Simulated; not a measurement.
# Pb2Cr4O8, PBE: a self-consistent calculation at fixed positions

Program: an electronic-structure code (development build), plane waves with its own PAW datasets. The cell is a known structure type with other elements put in, then strained and with its atoms displaced. It was generated, and needn't be a real material.

## Input

Lengths are in Å, energies in eV and positions fractional. Keys for the starting density, mixing and convergence are left out.

```yaml
crystal:
  lattice:
    - [-0.038313, 4.467461, 4.459361]
    - [4.430304, -0.076249, 4.497297]
    - [4.360228, 4.435321, -0.006173]
  atoms:
    - { symbol: Pb, position: [0.97558, 0.972001, 0.021867] }
    - { symbol: Pb, position: [0.244073, 0.231504, 0.226366] }
    - { symbol: Cr, position: [0.623771, 0.607939, 0.634468] }
    - { symbol: Cr, position: [0.146957, 0.601589, 0.627451] }
    - { symbol: Cr, position: [0.65622, 0.591596, 0.143861] }
    - { symbol: Cr, position: [0.681476, 0.07511, 0.62365] }
    - { symbol: O, position: [0.376324, 0.391617, 0.383081] }
    - { symbol: O, position: [0.419851, 0.881887, 0.87611] }
    - { symbol: O, position: [0.356978, 0.403121, 0.831584] }
    - { symbol: O, position: [0.813824, 0.399681, 0.865273] }
    - { symbol: O, position: [0.853509, 0.388388, 0.381216] }
    - { symbol: O, position: [0.865679, 0.819008, 0.914643] }
    - { symbol: O, position: [0.420761, 0.825576, 0.35197] }
    - { symbol: O, position: [0.838724, 0.893133, 0.453021] }
kpoints:
  mp_grid: { grid: [4, 4, 4], shift: [0.0, 0.0, 0.5] }
magnetization:
  spin_polarized: false
scf:
  occupations: { method: fermi_dirac }
  lower_state_search: "off"
hamiltonian:
  pseudopotentials: { kind: paw }
  xc: pbe
basis:
  ecutwfc: 420
```

## Result

- Free energy: -41854.8267 eV per cell, -2989.6305 eV per atom (its zero depends on the PAW datasets)
- Energy extrapolated to zero smearing: -41854.4742 eV per cell
- Valence electrons: 132
- k-points at the start of the run: 32
- Spin: not polarised

Electrons near each atom are the smooth valence density's integral over a sphere (radii in Å: Pb 1.40, Cr 1.40, O 0.95). The spheres may overlap, only waves up to 11 Å⁻¹ are summed, and the values aren't ionic charges.

| Atom | Electrons |
|---|---|
| Pb 1 | 12.36 |
| Pb 2 | 12.35 |
| Cr 3 | 13.49 |
| Cr 4 | 13.54 |
| Cr 5 | 13.77 |
| Cr 6 | 14.50 |
| O 7 | 5.58 |
| O 8 | 5.57 |
| O 9 | 5.73 |
| O 10 | 5.64 |
| O 11 | 5.73 |
| O 12 | 5.79 |
| O 13 | 5.66 |
| O 14 | 5.89 |

Long-wave Fourier components of the smooth valence density, as its integral over the cell times exp(-iG·r), in electrons:

| h k l | d, Å | Re | Im |
|---|---|---|---|
| 0 1 0 | 5.223 | -10.4 | 10.3 |
| 1 0 0 | 5.164 | -6.72 | 14.9 |
| 0 0 1 | 5.114 | -6.51 | 6.28 |
| 1 1 1 | 5.105 | -15.7 | -6.48 |
| 1 0 1 | 4.488 | 0.39 | -1.51 |
| 1 1 0 | 4.481 | -0.47 | 1.56 |
| 0 1 1 | 4.413 | -1.68 | -1.32 |
| 0 1 -1 | 3.187 | 16.3 | 1.97 |
| 1 -1 0 | 3.186 | 18.4 | 5.42 |
| 2 1 1 | 3.156 | 13.3 | 4.40 |
| 1 2 1 | 3.155 | 15.2 | -3.84 |
| 1 0 -1 | 3.134 | 15.2 | -0.18 |
| 1 1 2 | 3.109 | 16.5 | 9.47 |
| 1 -1 1 | 2.729 | 10.2 | -27.5 |

This state isn't known to be the ground state.
